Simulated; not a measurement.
# CoHf, PBE: a self-consistent calculation at fixed positions

Program: an electronic-structure code (development build), plane waves with its own PAW datasets. The cell is a known structure type with other elements put in, then strained and with its atoms displaced. It was generated, and needn't be a real material.

## Input

Lengths are in Å, energies in eV and positions fractional. Keys for the starting density, mixing and convergence are left out.

```yaml
crystal:
  lattice:
    - [3.093522, 0.000311, 0.00068]
    - [0.000311, 3.094427, 0.000544]
    - [0.00068, 0.000544, 3.094421]
  atoms:
    - { symbol: Co, position: [0.387066, 0.513141, 0.509143] }
    - { symbol: Hf, position: [0.069789, 0.037736, 0.977606] }
kpoints:
  mp_grid: { grid: [6, 6, 6], shift: [0.0, 0.0, 0.0] }
magnetization:
  spin_polarized: false
scf:
  occupations: { method: fermi_dirac }
  lower_state_search: "off"
hamiltonian:
  pseudopotentials: { kind: paw }
  xc: pbe
basis:
  ecutwfc: 420
```

## Result

- Free energy: -20847.3397 eV per cell, -10423.6698 eV per atom (its zero depends on the PAW datasets)
- Energy extrapolated to zero smearing: -20847.3108 eV per cell
- Valence electrons: 43
- k-points at the start of the run: 112
- Spin: not polarised

Electrons near each atom are the smooth valence density's integral over a sphere (radii in Å: Co 1.39, Hf 1.40). The spheres may overlap, only waves up to 11 Å⁻¹ are summed, and the values aren't ionic charges.

| Atom | Electrons |
|---|---|
| Co 1 | 17.34 |
| Hf 2 | 24.47 |

Long-wave Fourier components of the smooth valence density, as its integral over the cell times exp(-iG·r), in electrons:

| h k l | d, Å | Re | Im |
|---|---|---|---|
| 0 1 0 | 3.094 | 4.44 | -3.13 |
| 0 0 1 | 3.094 | 4.74 | 3.25 |
| 1 0 0 | 3.094 | 6.38 | -16.0 |
| 0 1 1 | 2.188 | 23.5 | -2.72 |
| 1 0 1 | 2.188 | 21.0 | 2.32 |
| 1 1 0 | 2.188 | 18.8 | -2.31 |
| 0 1 -1 | 2.188 | 22.7 | -5.17 |
| 1 -1 0 | 2.188 | 20.3 | 4.65 |
| 1 0 -1 | 2.187 | 18.6 | -0.16 |
| 1 1 1 | 1.787 | 1.87 | -9.96 |
| 1 -1 1 | 1.786 | 4.16 | -6.36 |
| 1 -1 -1 | 1.786 | 4.28 | -9.93 |
| 1 1 -1 | 1.786 | 0.63 | -13.0 |
| 0 2 0 | 1.547 | 14.6 | -4.97 |

This state isn't known to be the ground state.
